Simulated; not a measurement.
# NMo, revPBE: a self-consistent calculation at fixed positions

Program: an electronic-structure code (development build), plane waves with its own PAW datasets. The system is an isolated atom, molecule or cluster in a periodic box.

## Input

Lengths are in Å, energies in eV and positions fractional. Keys for the starting density, mixing and convergence are left out.

```yaml
crystal:
  lattice:
    - [11.64887, 0.0, 0.0]
    - [0.0, 12.071665, 0.0]
    - [0.0, 0.0, 11.18072]
  atoms:
    - { symbol: "N", position: [0.611019, 0.268831, 0.65934] }
    - { symbol: Mo, position: [0.496813, 0.214038, 0.870591] }
kpoints:
  mp_grid: { grid: [1, 1, 1], shift: [0.0, 0.0, 0.0] }
magnetization:
  spin_polarized: false
scf:
  occupations: { method: fermi_dirac }
  lower_state_search: "off"
hamiltonian:
  pseudopotentials: { kind: paw }
  xc: revpbe
basis:
  ecutwfc: 420
```

## Result

- Free energy: -5332.4100 eV per cell, -2666.2050 eV per atom (its zero depends on the PAW datasets)
- Energy extrapolated to zero smearing: -5332.1568 eV per cell
- Valence electrons: 19
- k-points at the start of the run: 1
- Spin: not polarised

Electrons near each atom are the smooth valence density's integral over a sphere (radii in Å: N 1.02, Mo 1.40). The spheres may overlap, only waves up to 11 Å⁻¹ are summed, and the values aren't ionic charges.

| Atom | Electrons |
|---|---|
| N 1 | 4.11 |
| Mo 2 | 12.05 |

Long-wave Fourier components of the smooth valence density, as its integral over the cell times exp(-iG·r), in electrons:

| h k l | d, Å | Re | Im |
|---|---|---|---|
| 0 1 0 | 12.072 | 2.30 | -17.9 |
| 1 0 0 | 11.649 | -17.0 | 3.10 |
| 0 0 1 | 11.181 | 6.10 | 13.8 |
| 1 1 0 | 8.383 | 0.64 | 15.6 |
| 1 -1 0 | 8.383 | -5.30 | -16.4 |
| 0 1 1 | 8.203 | 15.2 | -4.11 |
| 0 1 -1 | 8.203 | -10.8 | -7.18 |
| 1 0 1 | 8.066 | -8.97 | -14.1 |
| 1 0 -1 | 8.066 | -3.91 | 10.5 |
| 1 1 1 | 6.707 | -15.1 | 7.00 |
| 1 1 -1 | 6.707 | 7.45 | 5.30 |
| 1 -1 1 | 6.707 | 11.6 | -9.84 |
| 1 -1 -1 | 6.707 | -12.2 | -1.82 |
| 0 2 0 | 6.036 | -15.0 | -3.95 |

This state isn't known to be the ground state.
